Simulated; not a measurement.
# ZnNiCu2, revPBE +U: a self-consistent calculation at fixed positions

Program: an electronic-structure code (development build), plane waves with its own PAW datasets. The cell is strained, with displaced atoms. It was generated, and needn't be a real material.

## Input

Lengths are in Å, energies in eV and positions fractional. Keys for the starting density, mixing and convergence are left out.

```yaml
crystal:
  lattice:
    - [3.698595, 0.00868, 0.009563]
    - [0.00868, 3.739554, 0.011395]
    - [0.009563, 0.011395, 3.731154]
  atoms:
    - { symbol: Zn, position: [0.455527, 0.540706, 0.026546] }
    - { symbol: Ni, position: [0.005382, 0.045493, 0.027761] }
    - { symbol: Cu, position: [0.989134, 0.454367, 0.568875] }
    - { symbol: Cu, position: [0.498314, 0.039317, 0.521638] }
kpoints:
  mp_grid: { grid: [5, 5, 5], shift: [0.5, 0.5, 0.5] }
magnetization:
  spin_polarized: false
scf:
  occupations: { method: fermi_dirac, width: 0.049 }
  lower_state_search: "off"
hamiltonian:
  pseudopotentials: { kind: paw }
  xc: revpbe
  hubbard:
    projectors: all-electron-ortho-atomic
    sites:
      - { species: Cu, l: d, u_eff: 5.06 }
      - { species: Ni, l: d, u_eff: 3.58 }
basis:
  ecutwfc: 420
```

## Result

- Free energy: -22421.6822 eV per cell, -5605.4206 eV per atom (its zero depends on the PAW datasets)
- Energy extrapolated to zero smearing: -22421.6770 eV per cell
- Valence electrons: 68
- k-points at the start of the run: 63
- Spin: not polarised

Electrons near each atom are the smooth valence density's integral over a sphere (radii in Å: Zn 1.40, Ni 1.38, Cu 1.40). The spheres may overlap, only waves up to 11 Å⁻¹ are summed, and the values aren't ionic charges.

| Atom | Electrons |
|---|---|
| Zn 1 | 11.45 |
| Ni 2 | 17.69 |
| Cu 3 | 18.81 |
| Cu 4 | 18.70 |

Eigenvalues of the Hubbard occupation matrices (for one spin):

- Ni 2 3d: 0.90 0.90 0.91 0.93 0.94
- Cu 3 3d: 0.98 0.99 0.99 0.99 0.99
- Cu 4 3d: 0.98 0.99 0.99 0.99 0.99

Long-wave Fourier components of the smooth valence density, as the integral over the cell of the density times exp(-iG·r), in electrons:

| h k l | d, Å | Re | Im |
|---|---|---|---|
| 0 1 0 | 3.740 | 5.49 | -10.3 |
| 0 0 1 | 3.731 | -6.18 | 4.67 |
| 1 0 0 | 3.699 | 5.93 | -2.18 |
| 0 1 1 | 2.649 | 5.17 | 0.65 |
| 1 1 0 | 2.636 | -6.24 | -5.39 |
| 1 0 1 | 2.633 | 5.52 | -0.35 |
| 0 1 -1 | 2.633 | 1.59 | 9.80 |
| 1 -1 0 | 2.623 | -7.52 | 6.62 |
| 1 0 -1 | 2.620 | 7.11 | -6.15 |
| 1 1 1 | 2.161 | 39.8 | -11.6 |
| 1 -1 -1 | 2.147 | 38.1 | 16.1 |
| 1 -1 1 | 2.146 | 38.8 | -2.53 |
| 1 1 -1 | 2.145 | 38.0 | 6.95 |
| 0 2 0 | 1.870 | 32.1 | -7.59 |

This state isn't known to be the ground state. Spin polarisation was switched off, and a magnetic state may lie much lower.
